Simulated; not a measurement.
# SnS, r2SCAN: a self-consistent calculation at fixed positions

Program: an electronic-structure code (development build), plane waves with its own PAW datasets. The cell is a known structure type with other elements put in, at an estimated volume. It was generated, and needn't be a real material.

## Input

Lengths are in Å, energies in eV and positions fractional. Keys for the starting density, mixing and convergence are left out.

```yaml
crystal:
  lattice:
    - [0.0, 2.874325, 2.874325]
    - [2.874325, 0.0, 2.874325]
    - [2.874325, 2.874325, 0.0]
  atoms:
    - { symbol: Sn, position: [0.0, 0.0, 0.0] }
    - { symbol: S, position: [0.5, 0.5, 0.5] }
kpoints:
  mp_grid: { grid: [5, 5, 5], shift: [0.0, 0.0, 0.0] }
magnetization:
  spin_polarized: false
scf:
  occupations: { method: cold, width: 0.0115 }
  lower_state_search: "off"
hamiltonian:
  pseudopotentials: { kind: paw }
  xc: r2scan
basis:
  ecutwfc: 500
```

## Result

- Free energy: -6945.2608 eV per cell, -3472.6304 eV per atom (its zero depends on the PAW datasets)
- Energy extrapolated to zero smearing: -6945.2608 eV per cell
- Valence electrons: 20
- k-points at the start of the run: 10
- Spin: not polarised

Electrons near each atom are the smooth valence density's integral over a sphere (radii in Å: Sn 1.40, S 1.32). The spheres may overlap, only waves up to 11 Å⁻¹ are summed, and the values aren't ionic charges.

| Atom | Electrons |
|---|---|
| Sn 1 | 12.03 |
| S 2 | 5.28 |

Long-wave Fourier components of the smooth valence density, as its integral over the cell times exp(-iG·r), in electrons:

| h k l | d, Å | Re | Im |
|---|---|---|---|
| 0 1 0 | 3.319 | 5.68 | 0.00 |
| 1 0 0 | 3.319 | 5.68 | 0.00 |
| 1 1 1 | 3.319 | 5.68 | 0.00 |
| 0 0 1 | 3.319 | 5.68 | 0.00 |
| 0 1 1 | 2.874 | 10.3 | 0.00 |
| 1 0 1 | 2.874 | 10.3 | 0.00 |
| 1 1 0 | 2.874 | 10.3 | 0.00 |
| 1 1 2 | 2.033 | 6.19 | 0.00 |
| 1 -1 0 | 2.033 | 6.19 | 0.00 |
| 0 1 -1 | 2.033 | 6.19 | 0.00 |
| 1 0 -1 | 2.033 | 6.19 | 0.00 |
| 1 2 1 | 2.033 | 6.19 | 0.00 |
| 2 1 1 | 2.033 | 6.19 | 0.00 |
| 0 2 1 | 1.733 | 4.00 | 0.00 |

This state isn't known to be the ground state.
